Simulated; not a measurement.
# Au2Sb4La2, a composed functional: a self-consistent calculation at fixed positions

Program: an electronic-structure code (development build), plane waves with its own PAW datasets. The cell matches entry 1510213 of the Crystallography Open Database, at 1.034 times its volume per atom.

## Input

Lengths are in Å, energies in eV and positions fractional. Keys for the starting density, mixing and convergence are left out.

```yaml
crystal:
  lattice:
    - [4.484922, 0.0, 0.0]
    - [0.0, 4.484922, 0.0]
    - [0.0, 0.0, 10.547049]
  atoms:
    - { symbol: Au, position: [0.75, 0.25, 0.0] }
    - { symbol: Au, position: [0.25, 0.75, 0.0] }
    - { symbol: Sb, position: [0.25, 0.25, 0.1694] }
    - { symbol: Sb, position: [0.75, 0.75, 0.8306] }
    - { symbol: La, position: [0.25, 0.25, 0.75315] }
    - { symbol: La, position: [0.75, 0.75, 0.24685] }
    - { symbol: Sb, position: [0.75, 0.25, 0.5] }
    - { symbol: Sb, position: [0.25, 0.75, 0.5] }
kpoints:
  mp_grid: { grid: [3, 3, 1], shift: [0, 0, 0] }
magnetization:
  spin_polarized: false
scf:
  occupations: { method: fermi_dirac }
hamiltonian:
  pseudopotentials: { kind: paw }
  xc:
    exchange: pbe
    correlation: pbe
    exx: [{ coeff: 0.234, omega: 0.546 }, { coeff: 0.05 }]
basis:
  ecutwfc: 420
```

## Result

The hybrid ran on the mesh above. Its free energy and density were then corrected to a 4×4×2 mesh, by adding the change that a PBE run showed between the two meshes.

- Free energy: -64770.4876 eV per cell, -8096.3109 eV per atom (its zero depends on the PAW datasets)
- Valence electrons: 120
- k-points at the start of the run: 3
- Spin: not polarised

Electrons near each atom are the smooth valence density's integral over a sphere (radii in Å: Au 1.40, Sb 1.40, La 1.40). The spheres may overlap, only waves up to 11 Å⁻¹ are summed, and the values aren't ionic charges.

| Atom | Electrons |
|---|---|
| Au 1 | 17.89 |
| Au 2 | 17.89 |
| Sb 3 | 13.19 |
| Sb 4 | 13.19 |
| La 5 | 8.15 |
| La 6 | 8.15 |
| Sb 7 | 13.04 |
| Sb 8 | 13.04 |

Long-wave Fourier components of the smooth valence density, as its integral over the cell times exp(-iG·r), in electrons:

| h k l | d, Å | Re | Im |
|---|---|---|---|
| 0 0 1 | 10.547 | 22.1 | 0.00 |
| 0 0 2 | 5.274 | 28.6 | 0.00 |
| 0 1 1 | 4.127 | -7.18 | 0.00 |
| 0 1 -1 | 4.127 | 7.18 | 0.00 |
| 1 0 1 | 4.127 | -7.18 | 0.00 |
| 1 0 -1 | 4.127 | 7.18 | 0.00 |
| 0 0 3 | 3.516 | -13.9 | 0.00 |
| 0 1 2 | 3.417 | -16.2 | 0.00 |
| 0 1 -2 | 3.417 | 16.2 | 0.00 |
| 1 0 2 | 3.417 | -16.2 | 0.00 |
| 1 0 -2 | 3.417 | 16.2 | 0.00 |
| 1 1 0 | 3.171 | 16.1 | 0.00 |
| 1 -1 0 | 3.171 | -16.1 | 0.00 |
| 1 1 1 | 3.037 | -3.03 | 0.00 |

This state isn't known to be the ground state.
